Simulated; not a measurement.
# Si6Ni6Pr3, a composed functional: a self-consistent calculation at fixed positions

Program: an electronic-structure code (development build), plane waves with its own PAW datasets. The cell is a slab in vacuum. It was generated, and needn't be a real material.

## Input

Lengths are in Å, energies in eV and positions fractional. Keys for the starting density, mixing and convergence are left out.

```yaml
crystal:
  lattice:
    - [5.648795, 0.0, 0.0]
    - [-2.542164, -4.835845, 0.0]
    - [0.0, 0.0, 21.552047]
  atoms:
    - { symbol: Si, position: [0.984663, 0.709919, 0.101075] }
    - { symbol: Si, position: [0.470816, 0.168659, 0.235985] }
    - { symbol: Si, position: [0.971975, 0.629006, 0.367333] }
    - { symbol: Si, position: [0.73424, 0.98826, 0.098853] }
    - { symbol: Si, position: [0.223941, 0.423606, 0.233655] }
    - { symbol: Si, position: [0.690068, 0.891268, 0.372815] }
    - { symbol: Ni, position: [0.371276, 0.851797, 0.035598] }
    - { symbol: Ni, position: [0.854387, 0.334176, 0.168932] }
    - { symbol: Ni, position: [0.334561, 0.774668, 0.304678] }
    - { symbol: Ni, position: [0.874399, 0.360705, 0.033471] }
    - { symbol: Ni, position: [0.353547, 0.815589, 0.168122] }
    - { symbol: Ni, position: [0.856677, 0.274683, 0.304487] }
    - { symbol: Pr, position: [0.369352, 0.335424, 0.103338] }
    - { symbol: Pr, position: [0.842509, 0.804288, 0.236592] }
    - { symbol: Pr, position: [0.341105, 0.269516, 0.367895] }
kpoints:
  mp_grid: { grid: [4, 4, 1], shift: [0.0, 0.0, 0.0] }
magnetization:
  spin_polarized: false
scf:
  occupations: { method: fermi_dirac }
  lower_state_search: "off"
hamiltonian:
  pseudopotentials: { kind: paw }
  xc: { exchange: { b88: 0.32, pbe: 0.68 }, correlation: lda }
basis:
  ecutwfc: 420
```

## Result

- Free energy: -60176.8185 eV per cell, -4011.7879 eV per atom (its zero depends on the PAW datasets)
- Energy extrapolated to zero smearing: -60176.1162 eV per cell
- Valence electrons: 171
- k-points at the start of the run: 10
- Spin: not polarised

Electrons near each atom are the smooth valence density's integral over a sphere (radii in Å: Si 1.40, Ni 1.38, Pr 1.40). The spheres may overlap, only waves up to 11 Å⁻¹ are summed, and the values aren't ionic charges.

| Atom | Electrons |
|---|---|
| Si 1 | 3.63 |
| Si 2 | 3.69 |
| Si 3 | 3.44 |
| Si 4 | 3.66 |
| Si 5 | 3.72 |
| Si 6 | 3.30 |
| Ni 7 | 17.47 |
| Ni 8 | 17.95 |
| Ni 9 | 17.99 |
| Ni 10 | 17.52 |
| Ni 11 | 17.92 |
| Ni 12 | 17.95 |
| Pr 13 | 10.47 |
| Pr 14 | 10.48 |
| Pr 15 | 10.44 |

Long-wave Fourier components of the smooth valence density, as its integral over the cell times exp(-iG·r), in electrons:

| h k l | d, Å | Re | Im |
|---|---|---|---|
| 0 0 1 | 21.552 | 44.8 | -120 |
| 0 0 2 | 10.776 | -28.7 | -25.2 |
| 0 0 3 | 7.184 | 25.3 | -12.0 |
| 0 0 4 | 5.388 | -0.96 | -33.5 |
| 1 0 0 | 5.000 | -2.17 | -5.46 |
| 1 0 1 | 4.871 | -3.74 | 0.79 |
| 1 0 -1 | 4.871 | 1.79 | 0.37 |
| 0 1 0 | 4.836 | -3.92 | -3.87 |
| 1 -1 0 | 4.753 | -67.6 | 15.3 |
| 0 1 1 | 4.718 | -3.98 | 2.76 |
| 0 1 -1 | 4.718 | -1.85 | -1.00 |
| 1 -1 1 | 4.641 | -21.4 | 44.2 |
| 1 -1 -1 | 4.641 | -46.9 | -40.0 |
| 1 0 2 | 4.536 | -2.73 | -2.44 |

This state isn't known to be the ground state.
